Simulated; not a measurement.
# Pd2Ga4Dy2, PBE: a self-consistent calculation at fixed positions

Program: an electronic-structure code (development build), plane waves with its own PAW datasets. The cell is a known structure type with other elements put in, then strained and with its atoms displaced. It was generated, and needn't be a real material.

## Input

Lengths are in Å, energies in eV and positions fractional. Keys for the starting density, mixing and convergence are left out.

```yaml
crystal:
  lattice:
    - [4.519274, -0.025036, 0.032448]
    - [2.288328, -5.1497, 0.058084]
    - [-0.048993, 0.055153, -6.844568]
  atoms:
    - { symbol: Pd, position: [0.796551, 0.406613, 0.766586] }
    - { symbol: Pd, position: [0.175514, 0.599096, 0.275619] }
    - { symbol: Ga, position: [0.386098, 0.256383, 0.940646] }
    - { symbol: Ga, position: [0.620656, 0.744131, 0.414058] }
    - { symbol: Ga, position: [0.628877, 0.70841, 0.036992] }
    - { symbol: Ga, position: [0.405549, 0.264765, 0.549022] }
    - { symbol: Dy, position: [0.1162, 0.828234, 0.76657] }
    - { symbol: Dy, position: [0.892457, 0.230203, 0.24631] }
kpoints:
  mp_grid: { grid: [5, 4, 3], shift: [0.0, 0.5, 0.0] }
magnetization:
  spin_polarized: false
scf:
  occupations: { method: fermi_dirac }
  lower_state_search: "off"
hamiltonian:
  pseudopotentials: { kind: paw }
  xc: pbe
basis:
  ecutwfc: 420
```

## Result

- Free energy: -50286.5790 eV per cell, -6285.8224 eV per atom (its zero depends on the PAW datasets)
- Energy extrapolated to zero smearing: -50285.7780 eV per cell
- Valence electrons: 128
- k-points at the start of the run: 30
- Spin: not polarised

Electrons near each atom are the smooth valence density's integral over a sphere (radii in Å: Pd 1.40, Ga 1.40, Dy 1.40). The spheres may overlap, only waves up to 11 Å⁻¹ are summed, and the values aren't ionic charges.

| Atom | Electrons |
|---|---|
| Pd 1 | 17.41 |
| Pd 2 | 17.40 |
| Ga 3 | 12.02 |
| Ga 4 | 12.10 |
| Ga 5 | 12.20 |
| Ga 6 | 12.04 |
| Dy 7 | 17.89 |
| Dy 8 | 17.96 |

Long-wave Fourier components of the smooth valence density, as its integral over the cell times exp(-iG·r), in electrons:

| h k l | d, Å | Re | Im |
|---|---|---|---|
| 0 0 1 | 6.843 | 2.47 | -0.90 |
| 0 1 0 | 5.136 | -20.3 | -1.74 |
| 1 1 0 | 4.153 | 7.48 | -4.45 |
| 0 1 -1 | 4.140 | -2.60 | -5.34 |
| 1 0 0 | 4.120 | 2.11 | 2.37 |
| 0 1 1 | 4.077 | 1.86 | 5.24 |
| 1 1 -1 | 3.582 | 1.52 | -11.9 |
| 1 0 -1 | 3.540 | -2.17 | 5.36 |
| 1 1 1 | 3.520 | 0.50 | -0.34 |
| 1 0 1 | 3.519 | 4.45 | 0.19 |
| 0 0 2 | 3.422 | -23.6 | 14.2 |
| 0 1 -2 | 2.869 | 14.2 | 2.32 |
| 0 1 2 | 2.827 | 0.79 | -3.14 |
| 1 2 0 | 2.744 | 8.47 | 2.11 |

This state isn't known to be the ground state.
